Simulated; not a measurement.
# NbS2Na, r2SCAN: a self-consistent calculation at fixed positions

Program: an electronic-structure code (development build), plane waves with its own PAW datasets. The cell is a known structure type with other elements put in, then strained and with its atoms displaced. It was generated, and needn't be a real material.

## Input

Lengths are in Å, energies in eV and positions fractional. Keys for the starting density, mixing and convergence are left out.

```yaml
crystal:
  lattice:
    - [1.655787, 2.955065, -0.011472]
    - [-1.687777, 2.973535, -0.030121]
    - [0.049717, -2.026482, 7.059684]
  atoms:
    - { symbol: Nb, position: [0.062631, 0.947368, 0.017903] }
    - { symbol: S, position: [0.623875, 0.494772, 0.805168] }
    - { symbol: Na, position: [0.815426, 0.827996, 0.477144] }
    - { symbol: S, position: [0.416396, 0.43295, 0.18996] }
kpoints:
  mp_grid: { grid: [6, 6, 3], shift: [0.0, 0.5, 0.5] }
magnetization:
  spin_polarized: false
scf:
  occupations: { method: fermi_dirac, width: 0.0238 }
  lower_state_search: "off"
hamiltonian:
  pseudopotentials: { kind: paw }
  xc: r2scan
basis:
  ecutwfc: 500
```

## Result

- Free energy: -7866.9716 eV per cell, -1966.7429 eV per atom (its zero depends on the PAW datasets)
- Energy extrapolated to zero smearing: -7866.9704 eV per cell
- Valence electrons: 34
- k-points at the start of the run: 54
- Spin: not polarised

Electrons near each atom are the smooth valence density's integral over a sphere (radii in Å: Nb 1.40, S 1.32, Na 1.40). The spheres may overlap, only waves up to 11 Å⁻¹ are summed, and the values aren't ionic charges.

| Atom | Electrons |
|---|---|
| Nb 1 | 11.98 |
| S 2 | 5.61 |
| Na 3 | 8.30 |
| S 4 | 6.00 |

Long-wave Fourier components of the smooth valence density, as the integral over the cell of the density times exp(-iG·r), in electrons:

| h k l | d, Å | Re | Im |
|---|---|---|---|
| 0 0 1 | 7.045 | 6.76 | -2.39 |
| 0 0 2 | 3.522 | 9.32 | 0.07 |
| 1 1 -1 | 2.941 | 7.57 | -5.58 |
| 0 1 0 | 2.892 | 4.44 | 6.83 |
| 1 0 0 | 2.873 | 4.66 | 3.98 |
| 1 1 0 | 2.843 | 5.64 | 5.04 |
| 0 1 -1 | 2.832 | 1.14 | -2.66 |
| 1 0 -1 | 2.793 | 4.00 | -7.48 |
| 1 1 -2 | 2.601 | -0.66 | 6.48 |
| 1 0 1 | 2.544 | 0.01 | -8.34 |
| 0 1 1 | 2.542 | 1.40 | -5.04 |
| 0 1 -2 | 2.425 | 11.3 | 7.59 |
| 1 1 1 | 2.411 | 12.4 | -4.72 |
| 1 0 -2 | 2.388 | 11.9 | 3.27 |

This state isn't known to be the ground state.
